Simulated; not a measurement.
# Ga6Hf4, r2SCAN0: a self-consistent calculation at fixed positions

Program: an electronic-structure code (development build), plane waves with its own PAW datasets. The cell matches entry 1522706 of the Crystallography Open Database, at 0.978 times its volume per atom.

## Input

Lengths are in Å, energies in eV and positions fractional. Keys for the starting density, mixing and convergence are left out.

```yaml
crystal:
  lattice:
    - [-4.665646, 0.0, 2.715424]
    - [4.665646, 0.0, 2.715424]
    - [0.0, 6.763747, 2.715424]
  atoms:
    - { symbol: Ga, position: [0.62, 0.62, 0.0] }
    - { symbol: Ga, position: [0.37, 0.87, 0.5] }
    - { symbol: Hf, position: [0.767, 0.125, 0.108] }
    - { symbol: Hf, position: [0.233, 0.875, 0.892] }
    - { symbol: Hf, position: [0.875, 0.017, 0.608] }
    - { symbol: Hf, position: [0.625, 0.483, 0.392] }
    - { symbol: Ga, position: [0.195, 0.565, 0.24] }
    - { symbol: Ga, position: [0.805, 0.435, 0.76] }
    - { symbol: Ga, position: [0.315, 0.445, 0.74] }
    - { symbol: Ga, position: [0.185, 0.055, 0.26] }
kpoints:
  mp_grid: { grid: [2, 2, 2], shift: [0, 0, 0] }
magnetization:
  spin_polarized: false
scf:
  occupations: { method: fermi_dirac, width: 0.1011 }
hamiltonian:
  pseudopotentials: { kind: paw }
  xc: r2scan0
basis:
  ecutwfc: 500
```

## Result

The hybrid ran on the mesh above. Its free energy and density were then corrected to a 4×4×3 mesh, by adding the change that an r2SCAN run showed between the two meshes.

- Free energy: -85654.7627 eV per cell, -8565.4763 eV per atom (its zero depends on the PAW datasets)
- Valence electrons: 182
- k-points at the start of the run: 5
- Spin: not polarised

Electrons near each atom are the smooth valence density's integral over a sphere (radii in Å: Ga 1.40, Hf 1.40). The spheres may overlap, only waves up to 11 Å⁻¹ are summed, and the values aren't ionic charges.

| Atom | Electrons |
|---|---|
| Ga 1 | 12.43 |
| Ga 2 | 12.43 |
| Hf 3 | 23.93 |
| Hf 4 | 23.93 |
| Hf 5 | 23.93 |
| Hf 6 | 23.93 |
| Ga 7 | 12.47 |
| Ga 8 | 12.47 |
| Ga 9 | 12.47 |
| Ga 10 | 12.47 |

Long-wave Fourier components of the smooth valence density, as its integral over the cell times exp(-iG·r), in electrons:

| h k l | d, Å | Re | Im |
|---|---|---|---|
| 0 1 0 | 4.434 | 9.69 | 3.43 |
| 1 0 0 | 4.434 | -3.43 | 9.69 |
| 0 1 1 | 4.434 | -3.43 | 9.69 |
| 1 0 1 | 4.434 | 9.69 | 3.43 |
| 1 -1 1 | 3.841 | -20.4 | 0.00 |
| 1 -1 -1 | 3.841 | -20.4 | 0.00 |
| 0 0 2 | 3.382 | -3.28 | 0.00 |
| 0 1 -1 | 3.252 | 14.2 | -1.84 |
| 1 0 -1 | 3.252 | -1.84 | -14.2 |
| 0 1 2 | 3.252 | -1.84 | -14.2 |
| 1 0 2 | 3.252 | 14.2 | -1.84 |
| 1 -1 2 | 2.738 | 52.5 | 0.00 |
| 1 -1 -2 | 2.738 | -52.5 | 0.00 |
| 1 -2 0 | 2.647 | -27.8 | 19.2 |

This state isn't known to be the ground state.
